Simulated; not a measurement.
# S8Tb4K2Cu2, PBE: a self-consistent calculation at fixed positions

Program: an electronic-structure code (development build), plane waves with its own PAW datasets. The cell is strained, with displaced atoms. It was generated, and needn't be a real material.

## Input

Lengths are in Å, energies in eV and positions fractional. Keys for the starting density, mixing and convergence are left out.

```yaml
crystal:
  lattice:
    - [3.846864, 0.055997, 0.015329]
    - [1.828707, -6.628034, 0.007992]
    - [-0.052966, 0.000669, -13.509114]
  atoms:
    - { symbol: S, position: [0.405794, 0.16415, 0.751309] }
    - { symbol: S, position: [0.557612, 0.842555, 0.239047] }
    - { symbol: Tb, position: [0.340097, 0.299651, 0.93982] }
    - { symbol: Tb, position: [0.587676, 0.726519, 0.437716] }
    - { symbol: Tb, position: [0.661927, 0.763248, 0.061535] }
    - { symbol: Tb, position: [0.370533, 0.263615, 0.563921] }
    - { symbol: K, position: [0.09149, 0.802815, 0.750248] }
    - { symbol: K, position: [0.878125, 0.227585, 0.239009] }
    - { symbol: Cu, position: [0.864672, 0.28607, 0.742468] }
    - { symbol: Cu, position: [0.153088, 0.69263, 0.245009] }
    - { symbol: S, position: [0.256461, 0.464903, 0.374334] }
    - { symbol: S, position: [0.771642, 0.512504, 0.888918] }
    - { symbol: S, position: [0.694486, 0.534421, 0.612577] }
    - { symbol: S, position: [0.311954, 0.464381, 0.119602] }
    - { symbol: S, position: [0.981236, 0.992888, 0.009557] }
    - { symbol: S, position: [0.979514, 0.988498, 0.506421] }
kpoints:
  mp_grid: { grid: [5, 3, 2], shift: [0.5, 0.5, 0.0] }
magnetization:
  spin_polarized: false
scf:
  occupations: { method: fermi_dirac }
  lower_state_search: "off"
hamiltonian:
  pseudopotentials: { kind: paw }
  xc: pbe
basis:
  ecutwfc: 420
```

## Result

- Free energy: -63319.9311 eV per cell, -3957.4957 eV per atom (its zero depends on the PAW datasets)
- Energy extrapolated to zero smearing: -63318.3546 eV per cell
- Valence electrons: 180
- k-points at the start of the run: 16
- Spin: not polarised

Electrons near each atom are the smooth valence density's integral over a sphere (radii in Å: S 1.32, Tb 1.40, K 1.40, Cu 1.40). The spheres may overlap, only waves up to 11 Å⁻¹ are summed, and the values aren't ionic charges.

| Atom | Electrons |
|---|---|
| S 1 | 5.78 |
| S 2 | 5.69 |
| Tb 3 | 17.04 |
| Tb 4 | 16.91 |
| Tb 5 | 17.11 |
| Tb 6 | 16.95 |
| K 7 | 7.86 |
| K 8 | 7.91 |
| Cu 9 | 19.12 |
| Cu 10 | 19.12 |
| S 11 | 5.43 |
| S 12 | 5.54 |
| S 13 | 5.45 |
| S 14 | 5.43 |
| S 15 | 5.49 |
| S 16 | 5.39 |

Long-wave Fourier components of the smooth valence density, as its integral over the cell times exp(-iG·r), in electrons:

| h k l | d, Å | Re | Im |
|---|---|---|---|
| 0 0 1 | 13.509 | 1.14 | -0.67 |
| 0 0 2 | 6.754 | -1.12 | -6.03 |
| 0 1 0 | 6.654 | -18.8 | -0.70 |
| 0 1 -1 | 5.970 | -49.1 | -0.74 |
| 0 1 1 | 5.968 | 49.4 | 2.86 |
| 0 1 -2 | 4.741 | 5.23 | 7.52 |
| 0 1 2 | 4.739 | 2.70 | -3.22 |
| 0 0 3 | 4.503 | 0.01 | 0.68 |
| 0 1 -3 | 3.730 | -23.1 | 5.03 |
| 0 1 3 | 3.729 | 20.9 | -11.5 |
| 1 0 0 | 3.723 | -7.45 | -2.60 |
| 1 1 0 | 3.666 | -6.34 | 2.86 |
| 1 0 -1 | 3.596 | 14.4 | -1.54 |
| 1 0 1 | 3.582 | -2.39 | 5.73 |

This state isn't known to be the ground state.
